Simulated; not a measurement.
# Ba2Na2O6B2, r2SCAN with spin-orbit coupling: a self-consistent calculation at fixed positions

Program: an electronic-structure code (development build), plane waves with its own PAW datasets. The cell matches entry 2003991 of the Crystallography Open Database, at 1.010 times its volume per atom.

## Input

Lengths are in Å, energies in eV and positions fractional. Keys for the starting density, mixing and convergence are left out.

```yaml
crystal:
  lattice:
    - [4.795711, 2.787341, 0.0]
    - [4.795711, -2.787341, 0.0]
    - [0.953655, 0.0, -6.124867]
  atoms:
    - { symbol: Ba, position: [0.6666, 0.6666, 0.2564] }
    - { symbol: Ba, position: [0.3334, 0.3334, 0.7436] }
    - { symbol: Na, position: [0.0, 0.0, 0.0] }
    - { symbol: Na, position: [0.0, 0.0, 0.5] }
    - { symbol: O, position: [0.7977, 0.7977, 0.822] }
    - { symbol: O, position: [0.2023, 0.2023, 0.178] }
    - { symbol: O, position: [0.8153, 0.3893, 0.709] }
    - { symbol: O, position: [0.6107, 0.1847, 0.291] }
    - { symbol: O, position: [0.1847, 0.6107, 0.291] }
    - { symbol: O, position: [0.3893, 0.8153, 0.709] }
    - { symbol: B, position: [0.668, 0.668, 0.743] }
    - { symbol: B, position: [0.332, 0.332, 0.257] }
kpoints:
  mp_grid: { grid: [4, 4, 3], shift: [0.0, 0.0, 0.0] }
magnetization:
  noncollinear: true
  spin_orbit: true
scf:
  occupations: { method: cold, width: 0.0293 }
hamiltonian:
  pseudopotentials: { kind: paw_fr }
  xc: r2scan
basis:
  ecutwfc: 500
```

## Result

- Free energy: -18620.8593 eV per cell, -1551.7383 eV per atom (its zero depends on the PAW datasets)
- Energy extrapolated to zero smearing: -18620.8593 eV per cell
- Valence electrons: 80
- k-points at the start of the run: 17
- Spin: spinor wavefunctions, with every site's spin moment under 0.01 μB

Electrons near each atom are the smooth valence density's integral over a sphere (radii in Å: Ba 1.40, Na 1.40, O 0.95, B 1.15). The spheres may overlap, only waves up to 11 Å⁻¹ are summed, and the values aren't ionic charges.

| Atom | Electrons |
|---|---|
| Ba 1 | 7.38 |
| Ba 2 | 7.38 |
| Na 3 | 8.36 |
| Na 4 | 8.41 |
| O 5 | 5.85 |
| O 6 | 5.85 |
| O 7 | 5.88 |
| O 8 | 5.88 |
| O 9 | 5.88 |
| O 10 | 5.88 |
| B 11 | 5.32 |
| B 12 | 5.32 |

Long-wave Fourier components of the smooth valence density, as the integral over the cell of the density times exp(-iG·r), in electrons:

| h k l | d, Å | Re | Im |
|---|---|---|---|
| 0 0 1 | 6.125 | -1.65 | 0.00 |
| 0 1 0 | 4.805 | 6.53 | 0.00 |
| 1 0 0 | 4.805 | 6.53 | 0.00 |
| 1 1 0 | 4.739 | 4.36 | 0.00 |
| 1 1 1 | 4.063 | 2.82 | 0.00 |
| 0 1 1 | 3.932 | -3.11 | 0.00 |
| 1 0 1 | 3.932 | -3.11 | 0.00 |
| 0 1 -1 | 3.645 | 8.58 | 0.00 |
| 1 0 -1 | 3.645 | 8.58 | 0.00 |
| 1 1 -1 | 3.497 | -13.2 | 0.00 |
| 0 0 2 | 3.062 | -18.2 | 0.00 |
| 1 -1 0 | 2.787 | 13.9 | 0.00 |
| 1 1 2 | 2.774 | 5.19 | 0.00 |
| 1 2 0 | 2.748 | 15.2 | 0.00 |

This state isn't known to be the ground state.
